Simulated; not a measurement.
# PSc, PBE: a self-consistent calculation at fixed positions

Program: an electronic-structure code (development build), plane waves with its own PAW datasets. The cell is disordered. It was generated, and needn't be a real material.

## Input

Lengths are in Å, energies in eV and positions fractional. Keys for the starting density, mixing and convergence are left out.

```yaml
crystal:
  lattice:
    - [3.482791, -0.928525, 0.343647]
    - [0.037504, 3.85959, 0.307406]
    - [-0.633567, -0.265992, 2.930312]
  atoms:
    - { symbol: P, position: [0.546138, 0.987448, 0.209818] }
    - { symbol: Sc, position: [0.171909, 0.424624, 0.660078] }
kpoints:
  mp_grid: { grid: [5, 5, 6], shift: [0.0, 0.5, 0.5] }
magnetization:
  spin_polarized: false
scf:
  occupations: { method: fermi_dirac }
  lower_state_search: "off"
hamiltonian:
  pseudopotentials: { kind: paw }
  xc: pbe
basis:
  ecutwfc: 420
```

## Result

- Free energy: -2893.2960 eV per cell, -1446.6480 eV per atom (its zero depends on the PAW datasets)
- Energy extrapolated to zero smearing: -2893.2828 eV per cell
- Valence electrons: 16
- k-points at the start of the run: 75
- Spin: not polarised

Electrons near each atom are the smooth valence density's integral over a sphere (radii in Å: P 1.39, Sc 1.40). The spheres may overlap, only waves up to 11 Å⁻¹ are summed, and the values aren't ionic charges.

| Atom | Electrons |
|---|---|
| P 1 | 4.45 |
| Sc 2 | 9.54 |

Long-wave Fourier components of the smooth valence density, as the integral over the cell of the density times exp(-iG·r), in electrons:

| h k l | d, Å | Re | Im |
|---|---|---|---|
| 0 1 0 | 3.758 | -3.96 | -3.23 |
| 1 0 0 | 3.501 | 1.03 | -5.66 |
| 0 0 1 | 2.997 | -2.88 | 3.42 |
| 1 -1 0 | 2.939 | -1.66 | 6.92 |
| 1 0 -1 | 2.389 | -5.51 | -0.41 |
| 0 1 -1 | 2.384 | 0.61 | 5.90 |
| 0 1 1 | 2.304 | 4.37 | -3.10 |
| 1 1 0 | 2.300 | -4.65 | 2.94 |
| 1 0 1 | 2.178 | 2.28 | 4.47 |
| 1 -1 -1 | 2.154 | 3.56 | -2.75 |
| 1 -1 1 | 2.047 | -3.47 | -2.01 |
| 1 1 -1 | 1.902 | 3.45 | 1.37 |
| 0 2 0 | 1.879 | 2.21 | 3.07 |
| 1 -2 0 | 1.852 | -1.66 | -3.35 |

This state isn't known to be the ground state.
